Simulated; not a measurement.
# Na6As2S8, a composed functional: a self-consistent calculation at fixed positions

Program: an electronic-structure code (development build), plane waves with its own PAW datasets. The cell is a known structure type with other elements put in, then strained and with its atoms displaced. It was generated, and needn't be a real material.

## Input

Lengths are in Å, energies in eV and positions fractional. Keys for the starting density, mixing and convergence are left out.

```yaml
crystal:
  lattice:
    - [7.091705, -0.006202, -0.071097]
    - [-0.006202, 6.912803, 0.131505]
    - [-0.072369, 0.133858, 7.173909]
  atoms:
    - { symbol: Na, position: [0.988912, 0.50027, 0.421833] }
    - { symbol: Na, position: [0.505541, 0.96837, 0.59839] }
    - { symbol: Na, position: [0.511824, 0.019167, 0.100846] }
    - { symbol: Na, position: [0.0215, 0.523734, 0.94371] }
    - { symbol: Na, position: [0.995458, 0.974265, 0.984711] }
    - { symbol: Na, position: [0.492955, 0.456922, 0.508774] }
    - { symbol: As, position: [0.989439, 0.006572, 0.519682] }
    - { symbol: As, position: [0.508368, 0.477147, 0.003019] }
    - { symbol: S, position: [0.310808, 0.342377, 0.158649] }
    - { symbol: S, position: [0.345961, 0.679611, 0.822668] }
    - { symbol: S, position: [0.677783, 0.654386, 0.156667] }
    - { symbol: S, position: [0.636504, 0.302498, 0.780761] }
    - { symbol: S, position: [0.816627, 0.163177, 0.326851] }
    - { symbol: S, position: [0.837063, 0.829576, 0.699858] }
    - { symbol: S, position: [0.171949, 0.847496, 0.339875] }
    - { symbol: S, position: [0.120507, 0.196212, 0.676322] }
kpoints:
  mp_grid: { grid: [3, 3, 3], shift: [0.5, 0.5, 0.0] }
magnetization:
  spin_polarized: false
scf:
  occupations: { method: fermi_dirac, width: 0.0113 }
  lower_state_search: "off"
hamiltonian:
  pseudopotentials: { kind: paw }
  xc: { exchange: r2scan, correlation: pbe }
basis:
  ecutwfc: 500
```

## Result

- Free energy: -25920.2770 eV per cell, -1620.0173 eV per atom (its zero depends on the PAW datasets)
- Energy extrapolated to zero smearing: -25920.2770 eV per cell
- Valence electrons: 132
- k-points at the start of the run: 14
- Spin: not polarised

Electrons near each atom are the smooth valence density's integral over a sphere (radii in Å: Na 1.40, As 1.40, S 1.32). The spheres may overlap, only waves up to 11 Å⁻¹ are summed, and the values aren't ionic charges.

| Atom | Electrons |
|---|---|
| Na 1 | 8.24 |
| Na 2 | 8.27 |
| Na 3 | 8.25 |
| Na 4 | 8.24 |
| Na 5 | 8.28 |
| Na 6 | 8.32 |
| As 7 | 15.14 |
| As 8 | 14.93 |
| S 9 | 5.61 |
| S 10 | 5.46 |
| S 11 | 5.54 |
| S 12 | 5.40 |
| S 13 | 5.52 |
| S 14 | 5.58 |
| S 15 | 5.43 |
| S 16 | 5.67 |

Long-wave Fourier components of the smooth valence density, as its integral over the cell times exp(-iG·r), in electrons:

| h k l | d, Å | Re | Im |
|---|---|---|---|
| 0 0 1 | 7.169 | 0.30 | 3.36 |
| 1 0 0 | 7.091 | 0.40 | 2.34 |
| 0 1 0 | 6.909 | 0.42 | -2.28 |
| 1 0 -1 | 5.093 | -17.0 | -2.21 |
| 0 1 1 | 5.071 | -19.5 | 5.74 |
| 1 0 1 | 4.992 | -17.0 | -0.72 |
| 1 -1 0 | 4.951 | 17.4 | -1.28 |
| 1 1 0 | 4.945 | 18.3 | 7.77 |
| 0 1 -1 | 4.884 | -15.9 | -0.45 |
| 1 -1 -1 | 4.154 | 4.36 | -7.12 |
| 1 1 1 | 4.096 | -2.98 | 8.76 |
| 1 1 -1 | 4.046 | -1.53 | 0.98 |
| 1 -1 1 | 3.998 | -0.88 | 0.09 |
| 0 0 2 | 3.584 | 32.8 | -6.55 |

This state isn't known to be the ground state.
